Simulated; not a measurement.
# Al2ScBe2, a composed functional: a self-consistent calculation at fixed positions

Program: an electronic-structure code (development build), plane waves with its own PAW datasets. The cell is a known structure type with other elements put in, at an estimated volume. It was generated, and needn't be a real material.

## Input

Lengths are in Å, energies in eV and positions fractional. Keys for the starting density, mixing and convergence are left out.

```yaml
crystal:
  lattice:
    - [0.0, 3.818571, 0.0]
    - [3.818571, 0.0, 0.0]
    - [1.909285, 1.909285, -4.899995]
  atoms:
    - { symbol: Al, position: [0.75, 0.25, 0.5] }
    - { symbol: Al, position: [0.25, 0.75, 0.5] }
    - { symbol: Sc, position: [0.0, 0.0, 0.0] }
    - { symbol: Be, position: [0.378, 0.378, 0.244] }
    - { symbol: Be, position: [0.622, 0.622, 0.756] }
kpoints:
  mp_grid: { grid: [3, 3, 2], shift: [0, 0, 0] }
magnetization:
  spin_polarized: false
scf:
  occupations: { method: fermi_dirac }
hamiltonian:
  pseudopotentials: { kind: paw }
  xc:
    exchange: pbe
    correlation: pbe
    exx: { coeff: 0.269, omega: 0.123 }
basis:
  ecutwfc: 420
```

## Result

The hybrid ran on the mesh above. Its free energy and density were then corrected to a 5×5×4 mesh, by adding the change that a PBE run showed between the two meshes.

- Free energy: -3398.3851 eV per cell, -679.6770 eV per atom (its zero depends on the PAW datasets)
- Valence electrons: 21
- k-points at the start of the run: 8
- Spin: not polarised

Electrons near each atom are the smooth valence density's integral over a sphere (radii in Å: Al 1.40, Sc 1.40, Be 1.31). The spheres may overlap, only waves up to 11 Å⁻¹ are summed, and the values aren't ionic charges.

| Atom | Electrons |
|---|---|
| Al 1 | 2.52 |
| Al 2 | 2.52 |
| Sc 3 | 9.37 |
| Be 4 | 2.16 |
| Be 5 | 2.16 |

Long-wave Fourier components of the smooth valence density, as its integral over the cell times exp(-iG·r), in electrons:

| h k l | d, Å | Re | Im |
|---|---|---|---|
| 0 0 1 | 4.900 | 5.37 | 0.00 |
| 0 1 0 | 3.558 | 5.83 | 0.00 |
| 1 0 0 | 3.558 | 5.83 | 0.00 |
| 0 1 1 | 3.558 | 5.82 | 0.00 |
| 1 0 1 | 3.558 | 5.82 | 0.00 |
| 1 1 1 | 2.700 | 5.86 | 0.00 |
| 1 -1 0 | 2.700 | 5.86 | 0.00 |
| 0 1 2 | 2.482 | 5.68 | 0.00 |
| 0 1 -1 | 2.482 | 5.69 | 0.00 |
| 1 0 2 | 2.482 | 5.68 | 0.00 |
| 1 0 -1 | 2.482 | 5.69 | 0.00 |
| 0 0 2 | 2.450 | 4.76 | 0.00 |
| 1 1 0 | 2.365 | 5.01 | 0.00 |
| 1 1 2 | 2.365 | 4.98 | 0.00 |

This state isn't known to be the ground state.
